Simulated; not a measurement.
# As2Li2O6, PBEsol: a self-consistent calculation at fixed positions

Program: an electronic-structure code (development build), plane waves with its own PAW datasets. The cell is a known structure type with other elements put in, at an estimated volume, with no exact symmetry. It was generated, and needn't be a real material.

## Input

Lengths are in Å, energies in eV and positions fractional. Keys for the starting density, mixing and convergence are left out.

```yaml
crystal:
  lattice:
    - [2.3314834, 4.02362735, -0.0172695]
    - [-2.30862851, 4.01043191, -0.00959812]
    - [-0.0151756, -2.69330217, 4.57945798]
  atoms:
    - { symbol: As, position: [0.323872, 0.341542, 0.004771] }
    - { symbol: As, position: [0.674592, 0.650665, 0.983327] }
    - { symbol: Li, position: [0.122029, 0.13149, 0.407895] }
    - { symbol: Li, position: [0.878387, 0.852733, 0.573127] }
    - { symbol: O, position: [0.277836, 0.561666, 0.788853] }
    - { symbol: O, position: [0.920677, 0.296777, 0.766711] }
    - { symbol: O, position: [0.530858, 0.947908, 0.766009] }
    - { symbol: O, position: [0.721172, 0.420432, 0.217216] }
    - { symbol: O, position: [0.080519, 0.69319, 0.210737] }
    - { symbol: O, position: [0.444644, 0.070366, 0.210117] }
kpoints:
  mp_grid: { grid: [5, 5, 4], shift: [0.0, 0.0, 0.5] }
magnetization:
  spin_polarized: false
scf:
  occupations: { method: cold, width: 0.0133 }
  lower_state_search: "off"
hamiltonian:
  pseudopotentials: { kind: paw }
  xc: pbesol
basis:
  ecutwfc: 420
```

## Result

- Free energy: -13397.0475 eV per cell, -1339.7047 eV per atom (its zero depends on the PAW datasets)
- Energy extrapolated to zero smearing: -13397.0475 eV per cell
- Valence electrons: 72
- k-points at the start of the run: 50
- Spin: not polarised

Electrons near each atom are the smooth valence density's integral over a sphere (radii in Å: As 1.40, Li 1.40, O 0.95). The spheres may overlap, only waves up to 11 Å⁻¹ are summed, and the values aren't ionic charges.

| Atom | Electrons |
|---|---|
| As 1 | 17.70 |
| As 2 | 16.74 |
| Li 3 | 3.93 |
| Li 4 | 3.68 |
| O 5 | 5.91 |
| O 6 | 5.93 |
| O 7 | 5.85 |
| O 8 | 5.85 |
| O 9 | 5.97 |
| O 10 | 5.88 |

Long-wave Fourier components of the smooth valence density, as the integral over the cell of the density times exp(-iG·r), in electrons:

| h k l | d, Å | Re | Im |
|---|---|---|---|
| 0 0 1 | 4.570 | 26.1 | 0.89 |
| 1 1 -1 | 3.862 | -12.7 | 1.40 |
| 1 0 0 | 3.858 | -9.71 | -0.84 |
| 0 1 0 | 3.847 | -12.9 | -1.35 |
| 1 0 -1 | 3.482 | -12.1 | -0.33 |
| 0 1 -1 | 3.461 | -13.8 | -0.01 |
| 1 1 0 | 3.456 | -12.7 | -0.13 |
| 1 1 -2 | 2.616 | -12.0 | 0.08 |
| 0 1 1 | 2.604 | -13.9 | -0.53 |
| 1 0 1 | 2.603 | -11.0 | -1.42 |
| 2 1 -1 | 2.325 | 10.9 | -0.18 |
| 1 -1 0 | 2.320 | 6.40 | -0.98 |
| 1 2 -1 | 2.314 | 10.0 | 0.25 |
| 0 0 2 | 2.285 | -2.01 | -0.30 |

This state isn't known to be the ground state.
